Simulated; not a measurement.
# Li2GeTeO6, PBE0: a self-consistent calculation at fixed positions

Program: an electronic-structure code (development build), plane waves with its own PAW datasets. The cell matches entry 7710433 of the Crystallography Open Database, at 0.990 times its volume per atom.

## Input

Lengths are in Å, energies in eV and positions fractional. Keys for the starting density, mixing and convergence are left out.

```yaml
crystal:
  lattice:
    - [2.489757, 4.312383, 0.0]
    - [-2.489757, 4.312383, 0.0]
    - [0.0, -2.874922, 4.762562]
  atoms:
    - { symbol: Li, position: [0.30167, 0.30167, 0.90501] }
    - { symbol: Li, position: [0.03233, 0.03233, 0.09699] }
    - { symbol: Ge, position: [0.50701, 0.50701, 0.52103] }
    - { symbol: Te, position: [0.82695, 0.82695, 0.48085] }
    - { symbol: O, position: [0.873, 0.617, 0.725] }
    - { symbol: O, position: [0.235, 0.873, 0.725] }
    - { symbol: O, position: [0.617, 0.235, 0.725] }
    - { symbol: O, position: [0.103, 0.455, 0.275] }
    - { symbol: O, position: [0.717, 0.103, 0.275] }
    - { symbol: O, position: [0.455, 0.717, 0.275] }
kpoints:
  mp_grid: { grid: [3, 3, 2], shift: [0, 0, 0] }
magnetization:
  spin_polarized: false
scf:
  occupations: { method: fermi_dirac, width: 0.1423 }
hamiltonian:
  pseudopotentials: { kind: paw }
  xc: pbe0
basis:
  ecutwfc: 420
```

## Result

The hybrid ran on the mesh above. Its free energy and density were then corrected to a 4×4×4 mesh, by adding the change that a PBE run showed between the two meshes.

- Free energy: -15093.6732 eV per cell, -1509.3673 eV per atom (its zero depends on the PAW datasets)
- Valence electrons: 72
- k-points at the start of the run: 10
- Spin: not polarised

Electrons near each atom are the smooth valence density's integral over a sphere (radii in Å: Li 1.40, Ge 1.40, Te 1.40, O 0.95). The spheres may overlap, only waves up to 11 Å⁻¹ are summed, and the values aren't ionic charges.

| Atom | Electrons |
|---|---|
| Li 1 | 3.09 |
| Li 2 | 3.14 |
| Ge 3 | 14.51 |
| Te 4 | 15.45 |
| O 5 | 5.83 |
| O 6 | 5.83 |
| O 7 | 5.83 |
| O 8 | 5.83 |
| O 9 | 5.83 |
| O 10 | 5.83 |

Long-wave Fourier components of the smooth valence density, as its integral over the cell times exp(-iG·r), in electrons:

| h k l | d, Å | Re | Im |
|---|---|---|---|
| 0 0 1 | 4.763 | -24.8 | 0.05 |
| 0 1 0 | 4.128 | -5.87 | 10.5 |
| 1 0 0 | 4.128 | -5.87 | 10.5 |
| 1 1 -1 | 4.128 | -5.87 | -10.5 |
| 0 1 -1 | 3.692 | 6.34 | -10.6 |
| 1 0 -1 | 3.692 | 6.34 | -10.6 |
| 1 1 0 | 3.692 | 6.34 | 10.6 |
| 0 1 1 | 2.751 | 6.56 | -11.0 |
| 1 0 1 | 2.751 | 6.56 | -11.0 |
| 1 1 -2 | 2.751 | 6.56 | 11.0 |
| 1 2 -1 | 2.490 | 8.37 | 0.08 |
| 1 -1 0 | 2.490 | 8.37 | 0.08 |
| 2 1 -1 | 2.490 | 8.37 | -0.08 |
| 0 1 -2 | 2.382 | -3.22 | 3.84 |

This state isn't known to be the ground state.
